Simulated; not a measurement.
# Ru2Si2Pr, r2SCAN: a self-consistent calculation at fixed positions

Program: an electronic-structure code (development build), plane waves with its own PAW datasets. The cell is a known structure type with other elements put in, at an estimated volume. It was generated, and needn't be a real material.

## Input

Lengths are in Å, energies in eV and positions fractional. Keys for the starting density, mixing and convergence are left out.

```yaml
crystal:
  lattice:
    - [0.0, 4.240366, 0.0]
    - [4.240366, 0.0, 0.0]
    - [2.120183, 2.120183, -4.963338]
  atoms:
    - { symbol: Ru, position: [0.75, 0.25, 0.5] }
    - { symbol: Ru, position: [0.25, 0.75, 0.5] }
    - { symbol: Si, position: [0.375, 0.375, 0.25] }
    - { symbol: Si, position: [0.625, 0.625, 0.75] }
    - { symbol: Pr, position: [0.0, 0.0, 0.0] }
kpoints:
  mp_grid: { grid: [5, 5, 4], shift: [0.5, 0.5, 0.0] }
magnetization:
  spin_polarized: false
scf:
  occupations: { method: fermi_dirac }
  lower_state_search: standard
hamiltonian:
  pseudopotentials: { kind: paw }
  xc: r2scan
basis:
  ecutwfc: 500
```

## Result

- Free energy: -20011.4994 eV per cell, -4002.2999 eV per atom (its zero depends on the PAW datasets)
- Energy extrapolated to zero smearing: -20011.3335 eV per cell
- Valence electrons: 53
- k-points at the start of the run: 33
- Spin: not polarised

Electrons near each atom are the smooth valence density's integral over a sphere (radii in Å: Ru 1.40, Si 1.40, Pr 1.40). The spheres may overlap, only waves up to 11 Å⁻¹ are summed, and the values aren't ionic charges.

| Atom | Electrons |
|---|---|
| Ru 1 | 15.29 |
| Ru 2 | 15.29 |
| Si 3 | 3.75 |
| Si 4 | 3.75 |
| Pr 5 | 10.33 |

Long-wave Fourier components of the smooth valence density, as its integral over the cell times exp(-iG·r), in electrons:

| h k l | d, Å | Re | Im |
|---|---|---|---|
| 0 0 1 | 4.963 | -17.3 | 0.00 |
| 0 1 0 | 3.900 | 4.89 | 0.00 |
| 0 1 1 | 3.900 | 4.89 | 0.00 |
| 1 0 0 | 3.900 | 4.89 | 0.00 |
| 1 0 1 | 3.900 | 4.89 | 0.00 |
| 1 1 1 | 2.998 | -11.7 | 0.00 |
| 1 -1 0 | 2.998 | -11.7 | 0.00 |
| 0 1 2 | 2.609 | 5.34 | 0.00 |
| 0 1 -1 | 2.609 | 5.34 | 0.00 |
| 1 0 2 | 2.609 | 5.34 | 0.00 |
| 1 0 -1 | 2.609 | 5.34 | 0.00 |
| 1 1 0 | 2.566 | 20.6 | 0.00 |
| 1 1 2 | 2.566 | 20.6 | 0.00 |
| 1 -1 1 | 2.566 | 20.6 | 0.00 |

This state isn't known to be the ground state.
